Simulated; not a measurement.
# Hg2Fe2O5, PBE: a self-consistent calculation at fixed positions

Program: an electronic-structure code (development build), plane waves with its own PAW datasets. The cell is a crystal's, with a point defect. It was generated, and needn't be a real material.

## Input

Lengths are in Å, energies in eV and positions fractional. Keys for the starting density, mixing and convergence are left out.

```yaml
crystal:
  lattice:
    - [2.791607, 4.822128, -0.086376]
    - [-2.686752, 4.761589, -0.105703]
    - [-0.018914, -3.286597, 4.655639]
  atoms:
    - { symbol: Hg, position: [0.007106, 0.011226, 0.009776] }
    - { symbol: Hg, position: [0.497017, 0.495381, 0.494707] }
    - { symbol: Fe, position: [0.210618, 0.210463, 0.639611] }
    - { symbol: Fe, position: [0.701117, 0.722062, 0.15196] }
    - { symbol: O, position: [0.398781, 0.539496, 0.853121] }
    - { symbol: O, position: [0.934105, 0.40462, 0.864571] }
    - { symbol: O, position: [0.51707, 0.943195, 0.855598] }
    - { symbol: O, position: [0.442684, 0.01787, 0.367691] }
    - { symbol: O, position: [0.891413, 0.425719, 0.344813] }
kpoints:
  mp_grid: { grid: [4, 4, 4], shift: [0.0, 0.0, 0.5] }
magnetization:
  spin_polarized: false
scf:
  occupations: { method: fermi_dirac, width: 0.0326 }
  lower_state_search: "off"
hamiltonian:
  pseudopotentials: { kind: paw }
  xc: pbe
basis:
  ecutwfc: 420
```

## Result

- Free energy: -39414.4060 eV per cell, -4379.3784 eV per atom (its zero depends on the PAW datasets)
- Energy extrapolated to zero smearing: -39414.3761 eV per cell
- Valence electrons: 102
- k-points at the start of the run: 32
- Spin: not polarised

Electrons near each atom are the smooth valence density's integral over a sphere (radii in Å: Hg 1.40, Fe 1.40, O 0.95). The spheres may overlap, only waves up to 11 Å⁻¹ are summed, and the values aren't ionic charges.

| Atom | Electrons |
|---|---|
| Hg 1 | 18.51 |
| Hg 2 | 18.49 |
| Fe 3 | 15.83 |
| Fe 4 | 16.00 |
| O 5 | 5.55 |
| O 6 | 5.53 |
| O 7 | 5.53 |
| O 8 | 5.58 |
| O 9 | 5.58 |

Long-wave Fourier components of the smooth valence density, as its integral over the cell times exp(-iG·r), in electrons:

| h k l | d, Å | Re | Im |
|---|---|---|---|
| 0 0 1 | 4.589 | 2.63 | 1.97 |
| 1 1 -1 | 4.580 | 5.66 | -3.52 |
| 1 0 0 | 4.514 | -6.34 | -0.23 |
| 0 1 0 | 4.420 | -3.14 | -4.17 |
| 1 0 -1 | 3.963 | 2.94 | 12.2 |
| 0 1 -1 | 3.936 | 5.65 | 15.6 |
| 1 1 0 | 3.859 | -2.86 | -22.3 |
| 1 1 -2 | 2.849 | 32.3 | -6.05 |
| 2 1 -1 | 2.785 | 38.7 | 0.20 |
| 1 0 1 | 2.780 | 36.4 | 13.2 |
| 0 1 1 | 2.744 | 31.8 | 14.1 |
| 1 -1 0 | 2.739 | 31.4 | 4.64 |
| 1 2 -1 | 2.732 | 40.2 | 2.01 |
| 2 1 -2 | 2.414 | -10.1 | -2.07 |

This state isn't known to be the ground state.
